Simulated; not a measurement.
# O3PbTi, r2SCANh: a self-consistent calculation at fixed positions

Program: an electronic-structure code (development build), plane waves with its own PAW datasets. The cell is strained, with displaced atoms. It was generated, and needn't be a real material.

## Input

Lengths are in Å, energies in eV and positions fractional. Keys for the starting density, mixing and convergence are left out.

```yaml
crystal:
  lattice:
    - [3.90580825, 0.01882409, -0.00479232]
    - [0.01882409, 3.92503663, 0.00456826]
    - [-0.00507576, 0.00483845, 4.14461614]
  atoms:
    - { symbol: O, position: [0.52363841, 0.01622185, 0.61008012] }
    - { symbol: O, position: [0.02929121, 0.49958729, 0.61185635] }
    - { symbol: O, position: [0.50536698, 0.50573765, 0.13442531] }
    - { symbol: Pb, position: [0.99837267, 0.02946436, 0.96964949] }
    - { symbol: Ti, position: [0.48715409, 0.51650568, 0.54525751], spin: 1.0 }
kpoints:
  mp_grid: { grid: [3, 3, 3], shift: [0, 0, 0] }
magnetization:
  spin_polarized: true
scf:
  occupations: { method: methfessel_paxton, width: 0.2278 }
hamiltonian:
  pseudopotentials: { kind: paw }
  xc: r2scanh
basis:
  ecutwfc: 500
```

## Result

The hybrid ran on the mesh above. Its free energy and density were then corrected to a 5×5×4 mesh, by adding the change that an r2SCAN run showed between the two meshes.

- Free energy: -16133.4969 eV per cell, -3226.6994 eV per atom (its zero depends on the PAW datasets)
- Valence electrons: 44
- k-points at the start of the run: 14
- Spin: collinear, with every site's spin moment under 0.01 μB

Electrons near each atom are the smooth valence density's integral over a sphere (radii in Å: O 0.95, Pb 1.40, Ti 1.40). The spheres may overlap, only waves up to 11 Å⁻¹ are summed, and the values aren't ionic charges.

| Atom | Electrons |
|---|---|
| O 1 | 5.77 |
| O 2 | 5.80 |
| O 3 | 5.78 |
| Pb 4 | 11.86 |
| Ti 5 | 12.34 |

Long-wave Fourier components of the smooth valence density, as the integral over the cell of the density times exp(-iG·r), in electrons:

| h k l | d, Å | Re | Im |
|---|---|---|---|
| 0 0 1 | 4.145 | -3.49 | 6.98 |
| 0 1 0 | 3.925 | -4.45 | -1.17 |
| 1 0 0 | 3.906 | -4.34 | -0.63 |
| 0 1 1 | 2.853 | 11.0 | 1.13 |
| 0 1 -1 | 2.846 | 10.0 | -4.09 |
| 1 0 -1 | 2.846 | 10.3 | -1.88 |
| 1 0 1 | 2.839 | 11.0 | 3.49 |
| 1 1 0 | 2.782 | 9.35 | 0.24 |
| 1 -1 0 | 2.755 | 9.02 | 3.56 |
| 1 1 -1 | 2.310 | 8.75 | 2.58 |
| 1 1 1 | 2.310 | 6.72 | -6.96 |
| 1 -1 -1 | 2.298 | 8.89 | 4.23 |
| 1 -1 1 | 2.291 | 6.75 | -5.47 |
| 0 0 2 | 2.072 | 9.13 | -10.5 |

This state isn't known to be the ground state. A hybrid can settle in a wrong state on a partly filled d or f shell, so these values are doubtful.
